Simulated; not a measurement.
# F16Ge4, PBE: a self-consistent calculation at fixed positions

Program: an electronic-structure code (development build), plane waves with its own PAW datasets. The cell is a slab in vacuum. It was generated, and needn't be a real material.

## Input

Lengths are in Å, energies in eV and positions fractional. Keys for the starting density, mixing and convergence are left out.

```yaml
crystal:
  lattice:
    - [5.493705, 0.0, 0.0]
    - [0.072796, 5.23312, 0.0]
    - [0.0, 0.0, 18.860848]
  atoms:
    - { symbol: F, position: [0.740194, 0.088834, 0.078311] }
    - { symbol: F, position: [0.236197, 0.576731, 0.223706] }
    - { symbol: F, position: [0.743771, 0.075334, 0.370453] }
    - { symbol: F, position: [0.24477, 0.578543, 0.519228] }
    - { symbol: F, position: [0.590352, 0.583706, 0.123061] }
    - { symbol: F, position: [0.092079, 0.081261, 0.268772] }
    - { symbol: F, position: [0.592255, 0.577641, 0.416347] }
    - { symbol: F, position: [0.09811, 0.074904, 0.561898] }
    - { symbol: F, position: [0.087714, 0.733949, 0.077014] }
    - { symbol: F, position: [0.597621, 0.231556, 0.223927] }
    - { symbol: F, position: [0.094314, 0.727527, 0.372481] }
    - { symbol: F, position: [0.60305, 0.2265, 0.519715] }
    - { symbol: F, position: [0.240612, 0.237166, 0.120352] }
    - { symbol: F, position: [0.741951, 0.735523, 0.268712] }
    - { symbol: F, position: [0.252394, 0.228323, 0.416163] }
    - { symbol: F, position: [0.749036, 0.722517, 0.564425] }
    - { symbol: Ge, position: [0.913882, 0.916965, 0.027932] }
    - { symbol: Ge, position: [0.413612, 0.405993, 0.1739] }
    - { symbol: Ge, position: [0.914855, 0.897561, 0.319807] }
    - { symbol: Ge, position: [0.412432, 0.399304, 0.46722] }
kpoints:
  mp_grid: { grid: [4, 4, 1], shift: [0.0, 0.5, 0.0] }
magnetization:
  spin_polarized: false
scf:
  occupations: { method: fermi_dirac }
  lower_state_search: "off"
hamiltonian:
  pseudopotentials: { kind: paw }
  xc: pbe
basis:
  ecutwfc: 420
```

## Result

- Free energy: -30105.4505 eV per cell, -1505.2725 eV per atom (its zero depends on the PAW datasets)
- Energy extrapolated to zero smearing: -30105.2179 eV per cell
- Valence electrons: 168
- k-points at the start of the run: 8
- Spin: not polarised

Electrons near each atom are the smooth valence density's integral over a sphere (radii in Å: F 0.96, Ge 1.40). The spheres may overlap, only waves up to 11 Å⁻¹ are summed, and the values aren't ionic charges.

| Atom | Electrons |
|---|---|
| F 1 | 6.83 |
| F 2 | 6.83 |
| F 3 | 6.82 |
| F 4 | 6.79 |
| F 5 | 6.80 |
| F 6 | 6.78 |
| F 7 | 6.79 |
| F 8 | 6.31 |
| F 9 | 6.81 |
| F 10 | 6.80 |
| F 11 | 6.79 |
| F 12 | 6.72 |
| F 13 | 6.80 |
| F 14 | 6.84 |
| F 15 | 6.86 |
| F 16 | 6.30 |
| Ge 17 | 14.71 |
| Ge 18 | 16.54 |
| Ge 19 | 16.64 |
| Ge 20 | 16.53 |

Long-wave Fourier components of the smooth valence density, as its integral over the cell times exp(-iG·r), in electrons:

| h k l | d, Å | Re | Im |
|---|---|---|---|
| 0 0 1 | 18.861 | -25.0 | -83.5 |
| 0 0 2 | 9.430 | 19.4 | -13.8 |
| 0 0 3 | 6.287 | -15.8 | -12.5 |
| 1 0 0 | 5.493 | 0.52 | 0.31 |
| 1 0 1 | 5.274 | 11.1 | 8.35 |
| 1 0 -1 | 5.274 | 12.4 | 5.71 |
| 0 1 0 | 5.233 | 0.23 | -0.68 |
| 0 1 1 | 5.043 | 10.3 | 8.09 |
| 0 1 -1 | 5.043 | 12.2 | 5.06 |
| 1 0 2 | 4.747 | -7.51 | 8.19 |
| 1 0 -2 | 4.747 | 3.77 | -11.1 |
| 0 0 4 | 4.715 | 6.37 | -19.0 |
| 0 1 2 | 4.576 | -8.10 | 7.38 |
| 0 1 -2 | 4.576 | 6.09 | -12.4 |

This state isn't known to be the ground state.
